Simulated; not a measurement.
# Mo2W, PBE: a self-consistent calculation at fixed positions

Program: an electronic-structure code (development build), plane waves with its own PAW datasets. The cell is a known structure type with other elements put in, at an estimated volume. It was generated, and needn't be a real material.

## Input

Lengths are in Å, energies in eV and positions fractional. Keys for the starting density, mixing and convergence are left out.

```yaml
crystal:
  lattice:
    - [0.0, 3.23934131, 0.0]
    - [3.23934131, 0.0, 0.0]
    - [1.61967015, 1.61967015, -3.94606316]
  atoms:
    - { symbol: Mo, position: [0.3347, 0.3347, 0.3306], spin: 2, spin_axis: [1.0, 0.0, 0.0] }
    - { symbol: Mo, position: [0.6653, 0.6653, 0.6694], spin: 2, spin_axis: [1.0, 0.0, 0.0] }
    - { symbol: W, position: [0.0, 0.0, 0.0], spin: 1, spin_axis: [1.0, 0.0, 0.0] }
kpoints:
  mp_grid: { grid: [6, 6, 5], shift: [0.5, 0.5, 0.0] }
magnetization:
  noncollinear: true
  spin_orbit: false
  spin_spiral: { q: [0.0, 0.0, 0.5] }
scf:
  occupations: { method: fermi_dirac }
hamiltonian:
  pseudopotentials: { kind: paw }
  xc: pbe
basis:
  ecutwfc: 420
```

## Result

- Free energy: -20294.7450 eV per cell, -6764.9150 eV per atom (its zero depends on the PAW datasets)
- Energy extrapolated to zero smearing: -20294.7098 eV per cell
- Valence electrons: 42
- k-points at the start of the run: 54
- Spin: spinor wavefunctions, with every site's spin moment under 0.01 μB

Electrons near each atom are the smooth valence density's integral over a sphere (radii in Å: Mo 1.40, W 1.40). The spheres may overlap, only waves up to 11 Å⁻¹ are summed, and the values aren't ionic charges.

| Atom | Electrons |
|---|---|
| Mo 1 | 13.38 |
| Mo 2 | 13.38 |
| W 3 | 13.10 |

Long-wave Fourier components of the smooth valence density, as its integral over the cell times exp(-iG·r), in electrons:

| h k l | d, Å | Re | Im |
|---|---|---|---|
| 0 1 0 | 2.997 | -0.51 | 0.00 |
| 0 1 1 | 2.997 | -0.51 | 0.00 |
| 1 0 0 | 2.997 | -0.51 | 0.00 |
| 1 0 1 | 2.997 | -0.51 | 0.00 |
| 1 1 1 | 2.291 | 16.0 | 0.00 |
| 1 -1 0 | 2.291 | 16.0 | 0.00 |
| 0 1 -1 | 2.042 | 13.0 | 0.00 |
| 1 0 -1 | 2.042 | 13.0 | 0.00 |
| 0 1 2 | 2.042 | 13.0 | 0.00 |
| 1 0 2 | 2.042 | 13.0 | 0.00 |
| 1 1 2 | 1.981 | -0.32 | 0.00 |
| 1 -1 1 | 1.981 | -0.32 | 0.00 |
| 1 -1 -1 | 1.981 | -0.32 | 0.00 |
| 1 1 0 | 1.981 | -0.32 | 0.00 |

This state isn't known to be the ground state.
